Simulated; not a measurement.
# H4PtNa2ZnF6Sn, PBE: a self-consistent calculation at fixed positions

Program: an electronic-structure code (development build), plane waves with its own PAW datasets. The cell is a stack of two films. It was generated, and needn't be a real material.

## Input

Lengths are in Å, energies in eV and positions fractional. Keys for the starting density, mixing and convergence are left out.

```yaml
crystal:
  lattice:
    - [5.133286, -0.007427, 0.010284]
    - [-2.44452, -4.632633, -0.014794]
    - [0.018597, 0.019646, 9.436915]
  atoms:
    - { symbol: H, position: [0.969442, 0.217183, 0.127176] }
    - { symbol: H, position: [0.511119, 0.790289, 0.140342] }
    - { symbol: H, position: [0.753157, 0.596632, 0.382171] }
    - { symbol: H, position: [0.188545, 0.992718, 0.388208] }
    - { symbol: Pt, position: [0.729124, 0.126361, 0.058672] }
    - { symbol: Na, position: [0.703605, 0.071254, 0.370263] }
    - { symbol: Na, position: [0.017617, 0.755563, 0.142935] }
    - { symbol: Zn, position: [0.792757, 0.622324, 0.564341] }
    - { symbol: F, position: [0.577825, 0.493817, 0.792503] }
    - { symbol: F, position: [0.069682, 0.553858, 0.891472] }
    - { symbol: F, position: [0.037001, 0.37494, 0.598984] }
    - { symbol: F, position: [0.689526, 0.039051, 0.793728] }
    - { symbol: F, position: [0.163906, 0.958147, 0.691582] }
    - { symbol: F, position: [0.505825, 0.844249, 0.516844] }
    - { symbol: Sn, position: [0.11453, 0.268264, 0.816832] }
kpoints:
  mp_grid: { grid: [4, 4, 2], shift: [0.0, 0.5, 0.0] }
magnetization:
  spin_polarized: false
scf:
  occupations: { method: fermi_dirac }
  lower_state_search: "off"
hamiltonian:
  pseudopotentials: { kind: paw }
  xc: pbe
basis:
  ecutwfc: 420
```

## Result

- Free energy: -29747.5443 eV per cell, -1983.1696 eV per atom (its zero depends on the PAW datasets)
- Energy extrapolated to zero smearing: -29747.4697 eV per cell
- Valence electrons: 108
- k-points at the start of the run: 16
- Spin: not polarised

Electrons near each atom are the smooth valence density's integral over a sphere (radii in Å: H 0.66, Pt 1.40, Na 1.40, Zn 1.40, F 0.96, Sn 1.40). The spheres may overlap, only waves up to 11 Å⁻¹ are summed, and the values aren't ionic charges.

| Atom | Electrons |
|---|---|
| H 1 | 1.12 |
| H 2 | 0.61 |
| H 3 | 0.59 |
| H 4 | 0.48 |
| Pt 5 | 17.24 |
| Na 6 | 8.84 |
| Na 7 | 8.21 |
| Zn 8 | 10.82 |
| F 9 | 6.64 |
| F 10 | 6.81 |
| F 11 | 6.65 |
| F 12 | 6.70 |
| F 13 | 6.64 |
| F 14 | 6.67 |
| Sn 15 | 12.85 |

Long-wave Fourier components of the smooth valence density, as its integral over the cell times exp(-iG·r), in electrons:

| h k l | d, Å | Re | Im |
|---|---|---|---|
| 0 0 1 | 9.437 | 3.82 | 23.3 |
| 0 0 2 | 4.718 | 2.34 | -7.65 |
| 0 1 0 | 4.636 | 8.61 | -6.09 |
| 1 0 0 | 4.543 | 15.0 | 23.1 |
| 1 -1 0 | 4.438 | -15.2 | 14.1 |
| 0 1 -1 | 4.168 | -3.66 | -0.87 |
| 0 1 1 | 4.154 | 11.4 | -27.0 |
| 1 0 1 | 4.096 | 18.5 | 5.29 |
| 1 0 -1 | 4.091 | -3.58 | -6.53 |
| 1 -1 1 | 4.024 | -11.4 | 17.5 |
| 1 -1 -1 | 4.007 | -5.29 | -5.57 |
| 0 1 -2 | 3.314 | -12.7 | 8.52 |
| 0 1 2 | 3.300 | 9.93 | 4.44 |
| 1 0 2 | 3.275 | 0.88 | 5.03 |

This state isn't known to be the ground state.
